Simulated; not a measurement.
# InAg2Zn, r2SCAN: a self-consistent calculation at fixed positions

Program: an electronic-structure code (development build), plane waves with its own PAW datasets. The cell is a known structure type with other elements put in, then strained and with its atoms displaced. It was generated, and needn't be a real material.

## Input

Lengths are in Å, energies in eV and positions fractional. Keys for the starting density, mixing and convergence are left out.

```yaml
crystal:
  lattice:
    - [-0.003323, 3.211293, 3.21392]
    - [3.206887, -0.001503, 3.212101]
    - [3.21067, 3.213257, -0.005287]
  atoms:
    - { symbol: In, position: [0.011703, 0.060119, 0.995266] }
    - { symbol: Ag, position: [0.24114, 0.313734, 0.193892] }
    - { symbol: Ag, position: [0.709592, 0.717321, 0.773258] }
    - { symbol: Zn, position: [0.463467, 0.542002, 0.546501] }
kpoints:
  mp_grid: { grid: [5, 5, 5], shift: [0.5, 0.0, 0.0] }
magnetization:
  spin_polarized: false
scf:
  occupations: { method: fermi_dirac }
  lower_state_search: "off"
hamiltonian:
  pseudopotentials: { kind: paw }
  xc: r2scan
basis:
  ecutwfc: 500
```

## Result

- Free energy: -24144.2014 eV per cell, -6036.0503 eV per atom (its zero depends on the PAW datasets)
- Energy extrapolated to zero smearing: -24144.1878 eV per cell
- Valence electrons: 63
- k-points at the start of the run: 63
- Spin: not polarised

Electrons near each atom are the smooth valence density's integral over a sphere (radii in Å: In 1.40, Ag 1.40, Zn 1.40). The spheres may overlap, only waves up to 11 Å⁻¹ are summed, and the values aren't ionic charges.

| Atom | Electrons |
|---|---|
| In 1 | 11.74 |
| Ag 2 | 18.31 |
| Ag 3 | 18.35 |
| Zn 4 | 11.36 |

Long-wave Fourier components of the smooth valence density, as its integral over the cell times exp(-iG·r), in electrons:

| h k l | d, Å | Re | Im |
|---|---|---|---|
| 0 0 1 | 3.714 | 7.02 | 3.70 |
| 1 0 0 | 3.711 | -3.06 | -3.23 |
| 0 1 0 | 3.708 | -9.33 | -0.01 |
| 1 1 1 | 3.706 | 3.58 | 0.08 |
| 1 1 0 | 3.216 | -8.38 | -5.22 |
| 1 0 1 | 3.213 | -8.58 | -7.62 |
| 0 1 1 | 3.210 | -11.5 | -7.56 |
| 1 0 -1 | 2.275 | 30.0 | 3.88 |
| 0 1 -1 | 2.274 | 28.5 | -5.33 |
| 2 1 1 | 2.272 | 29.9 | 2.52 |
| 1 1 2 | 2.271 | 29.6 | -1.15 |
| 1 -1 0 | 2.271 | 30.0 | 9.78 |
| 1 2 1 | 2.269 | 27.2 | -6.81 |
| 1 1 -1 | 1.940 | -11.7 | -3.28 |

This state isn't known to be the ground state.
